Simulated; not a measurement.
# SnRb2I6, r2SCAN: a self-consistent calculation at fixed positions

Program: an electronic-structure code (development build), plane waves with its own PAW datasets. The cell is a known structure type with other elements put in, then strained and with its atoms displaced. It was generated, and needn't be a real material.

## Input

Lengths are in Å, energies in eV and positions fractional. Keys for the starting density, mixing and convergence are left out.

```yaml
crystal:
  lattice:
    - [0.098307, 5.685231, 5.822676]
    - [5.876396, -0.119186, 6.040168]
    - [5.892349, 5.918676, -0.135139]
  atoms:
    - { symbol: Sn, position: [0.935866, 0.074183, 0.010403] }
    - { symbol: Rb, position: [0.232674, 0.218911, 0.242721] }
    - { symbol: Rb, position: [0.81952, 0.727411, 0.710738] }
    - { symbol: I, position: [0.76679, 0.263403, 0.229758] }
    - { symbol: I, position: [0.22221, 0.787805, 0.218155] }
    - { symbol: I, position: [0.214518, 0.768047, 0.746579] }
    - { symbol: I, position: [0.778292, 0.269268, 0.714614] }
    - { symbol: I, position: [0.175034, 0.272754, 0.840431] }
    - { symbol: I, position: [0.736674, 0.738453, 0.280106] }
kpoints:
  mp_grid: { grid: [3, 3, 3], shift: [0.0, 0.0, 0.0] }
magnetization:
  spin_polarized: false
scf:
  occupations: { method: fermi_dirac, width: 0.0203 }
  lower_state_search: "off"
hamiltonian:
  pseudopotentials: { kind: paw }
  xc: r2scan
basis:
  ecutwfc: 500
```

## Result

- Free energy: -57769.3512 eV per cell, -6418.8168 eV per atom (its zero depends on the PAW datasets)
- Energy extrapolated to zero smearing: -57769.3510 eV per cell
- Valence electrons: 134
- k-points at the start of the run: 14
- Spin: not polarised

Electrons near each atom are the smooth valence density's integral over a sphere (radii in Å: Sn 1.40, Rb 1.40, I 1.40). The spheres may overlap, only waves up to 11 Å⁻¹ are summed, and the values aren't ionic charges.

| Atom | Electrons |
|---|---|
| Sn 1 | 12.31 |
| Rb 2 | 7.44 |
| Rb 3 | 7.45 |
| I 4 | 15.27 |
| I 5 | 15.10 |
| I 6 | 15.08 |
| I 7 | 15.10 |
| I 8 | 15.21 |
| I 9 | 15.06 |

Long-wave Fourier components of the smooth valence density, as the integral over the cell of the density times exp(-iG·r), in electrons:

| h k l | d, Å | Re | Im |
|---|---|---|---|
| 0 0 1 | 6.955 | 17.3 | -3.03 |
| 0 1 0 | 6.927 | 10.2 | -5.30 |
| 1 1 1 | 6.749 | 6.35 | -1.44 |
| 1 0 0 | 6.598 | 30.8 | 5.73 |
| 1 1 0 | 5.990 | 27.6 | -14.2 |
| 1 0 1 | 5.853 | 27.0 | -0.99 |
| 0 1 1 | 5.834 | 22.4 | -19.8 |
| 0 1 -1 | 4.317 | -1.89 | -7.02 |
| 1 2 1 | 4.211 | -6.11 | -0.01 |
| 1 1 2 | 4.174 | -8.09 | -19.4 |
| 1 0 -1 | 4.149 | -0.05 | -17.9 |
| 1 -1 0 | 4.091 | -8.95 | 3.16 |
| 2 1 1 | 4.067 | -5.25 | 0.67 |
| 1 2 0 | 3.665 | 0.88 | -4.28 |

This state isn't known to be the ground state.
